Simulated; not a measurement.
# Hg8Yb4, PBE: a self-consistent calculation at fixed positions

Program: an electronic-structure code (development build), plane waves with its own PAW datasets. The cell is strained, with displaced atoms. It was generated, and needn't be a real material.

## Input

Lengths are in Å, energies in eV and positions fractional. Keys for the starting density, mixing and convergence are left out.

```yaml
crystal:
  lattice:
    - [7.000707, 4.050058, 0.181226]
    - [-2.447547, 4.247474, -0.008546]
    - [0.13698, 0.064839, 7.385161]
  atoms:
    - { symbol: Hg, position: [0.175549, 0.483144, 0.228472] }
    - { symbol: Hg, position: [0.146432, 0.457862, 0.756747] }
    - { symbol: Hg, position: [0.647729, 0.028554, 0.225392] }
    - { symbol: Hg, position: [0.67046, 0.021224, 0.727748] }
    - { symbol: Hg, position: [0.342674, 0.039196, 0.234167] }
    - { symbol: Hg, position: [0.343702, 0.973932, 0.790429] }
    - { symbol: Hg, position: [0.882774, 0.484294, 0.296936] }
    - { symbol: Hg, position: [0.845988, 0.524097, 0.779846] }
    - { symbol: Yb, position: [0.009288, 0.983299, 0.023886] }
    - { symbol: Yb, position: [0.992826, 0.946532, 0.487936] }
    - { symbol: Yb, position: [0.486983, 0.529821, 0.987215] }
    - { symbol: Yb, position: [0.518077, 0.495142, 0.491008] }
kpoints:
  mp_grid: { grid: [3, 4, 3], shift: [0.5, 0.5, 0.0] }
magnetization:
  spin_polarized: false
scf:
  occupations: { method: fermi_dirac }
  lower_state_search: "off"
hamiltonian:
  pseudopotentials: { kind: paw }
  xc: pbe
basis:
  ecutwfc: 420
```

## Result

- Free energy: -165689.9267 eV per cell, -13807.4939 eV per atom (its zero depends on the PAW datasets)
- Energy extrapolated to zero smearing: -165689.6813 eV per cell
- Valence electrons: 256
- k-points at the start of the run: 18
- Spin: not polarised

Electrons near each atom are the smooth valence density's integral over a sphere (radii in Å: Hg 1.40, Yb 1.40). The spheres may overlap, only waves up to 11 Å⁻¹ are summed, and the values aren't ionic charges.

| Atom | Electrons |
|---|---|
| Hg 1 | 18.93 |
| Hg 2 | 18.77 |
| Hg 3 | 18.76 |
| Hg 4 | 18.71 |
| Hg 5 | 18.87 |
| Hg 6 | 18.72 |
| Hg 7 | 18.85 |
| Hg 8 | 18.80 |
| Yb 9 | 22.02 |
| Yb 10 | 22.03 |
| Yb 11 | 22.04 |
| Yb 12 | 21.96 |

Long-wave Fourier components of the smooth valence density, as the integral over the cell of the density times exp(-iG·r), in electrons:

| h k l | d, Å | Re | Im |
|---|---|---|---|
| 1 0 0 | 8.082 | 3.53 | -2.95 |
| 0 0 1 | 7.380 | 7.84 | -4.29 |
| 1 0 1 | 5.570 | -10.5 | -17.6 |
| 1 0 -1 | 5.337 | 1.59 | -11.6 |
| 0 1 0 | 4.902 | -1.05 | 0.30 |
| 1 1 0 | 4.195 | 3.38 | 7.87 |
| 1 -1 0 | 4.188 | 8.23 | -3.53 |
| 0 1 -1 | 4.090 | 13.2 | 5.08 |
| 0 1 1 | 4.077 | -2.10 | -4.17 |
| 2 0 0 | 4.041 | 33.5 | 1.43 |
| 0 0 2 | 3.690 | -36.9 | 8.86 |
| 1 -1 1 | 3.682 | -4.26 | 6.17 |
| 1 1 1 | 3.677 | 4.21 | -9.00 |
| 1 1 -1 | 3.617 | -8.70 | -5.67 |

This state isn't known to be the ground state.
